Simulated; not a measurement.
# C2SnH7, r2SCAN: a self-consistent calculation at fixed positions

Program: an electronic-structure code (development build), plane waves with its own PAW datasets. The system is an isolated atom, molecule or cluster in a periodic box.

## Input

Lengths are in Å, energies in eV and positions fractional. Keys for the starting density, mixing and convergence are left out.

```yaml
crystal:
  lattice:
    - [11.218277, 0.0, 0.0]
    - [0.0, 11.16744, 0.0]
    - [0.0, 0.0, 12.535059]
  atoms:
    - { symbol: C, position: [0.541082845, 0.566827787, 0.375697708], spin: 0.0 }
    - { symbol: Sn, position: [0.509474565, 0.408022662, 0.463104232], spin: 1.0 }
    - { symbol: C, position: [0.544220124, 0.427665124, 0.627118039], spin: 0.0 }
    - { symbol: H, position: [0.619123577, 0.557172762, 0.331690981], spin: 0.0 }
    - { symbol: H, position: [0.552805593, 0.640003582, 0.434217295], spin: 0.0 }
    - { symbol: H, position: [0.466010416, 0.588779519, 0.328088232], spin: 0.0 }
    - { symbol: H, position: [0.369305858, 0.359996418, 0.44713889], spin: 0.0 }
    - { symbol: H, position: [0.54096593, 0.520530271, 0.643894581], spin: 0.0 }
    - { symbol: H, position: [0.630694142, 0.401380296, 0.647413924], spin: 0.0 }
    - { symbol: H, position: [0.492383929, 0.381839795, 0.671911768], spin: 0.0 }
kpoints:
  mp_grid: { grid: [1, 1, 1], shift: [0.0, 0.0, 0.0] }
magnetization:
  spin_polarized: true
scf:
  occupations: { method: gaussian, width: 0.1942 }
hamiltonian:
  pseudopotentials: { kind: paw }
  xc: r2scan
basis:
  ecutwfc: 500
```

## Result

- Free energy: -6652.1274 eV per cell, -665.2127 eV per atom (its zero depends on the PAW datasets)
- Energy extrapolated to zero smearing: -6652.1274 eV per cell
- Valence electrons: 29
- k-points at the start of the run: 1
- Spin: collinear
- Total spin moment of the cell: about 1.0 μB

Electrons near each atom are the smooth valence density's integral over a sphere (radii in Å: C 1.06, Sn 1.40, H 0.66). The spheres may overlap, only waves up to 11 Å⁻¹ are summed, and the values aren't ionic charges. The spin moments are the program's own, from other spheres that don't overlap.

| Atom | Electrons | Spin moment, μB |
|---|---|---|
| C 1 | 4.52 | 0.01 |
| Sn 2 | 12.55 | 0.03 |
| C 3 | 4.69 | 0.01 |
| H 4 | 0.94 | 0.00 |
| H 5 | 0.85 | 0.00 |
| H 6 | 0.91 | 0.00 |
| H 7 | 0.68 | 0.03 |
| H 8 | 0.91 | 0.01 |
| H 9 | 0.93 | 0.00 |
| H 10 | 1.06 | 0.00 |

Long-wave Fourier components of the smooth valence density, as its integral over the cell times exp(-iG·r), in electrons:

| h k l | d, Å | Re | Im |
|---|---|---|---|
| 0 0 1 | 12.535 | -23.0 | -3.10 |
| 1 0 0 | 11.218 | -26.5 | 3.78 |
| 0 1 0 | 11.167 | -23.5 | -7.72 |
| 1 0 1 | 8.359 | 20.9 | 0.37 |
| 1 0 -1 | 8.359 | 21.5 | -5.37 |
| 0 1 1 | 8.338 | 20.8 | 9.55 |
| 0 1 -1 | 8.338 | 16.2 | 4.75 |
| 1 1 0 | 7.915 | 21.5 | 3.72 |
| 1 -1 0 | 7.915 | 21.7 | -10.4 |
| 1 1 1 | 6.692 | -18.8 | -5.45 |
| 1 1 -1 | 6.692 | -15.2 | -3.24 |
| 1 -1 1 | 6.692 | -15.1 | 5.43 |
| 1 -1 -1 | 6.692 | -19.5 | 12.1 |
| 0 0 2 | 6.268 | 10.1 | 5.74 |

This state isn't known to be the ground state.
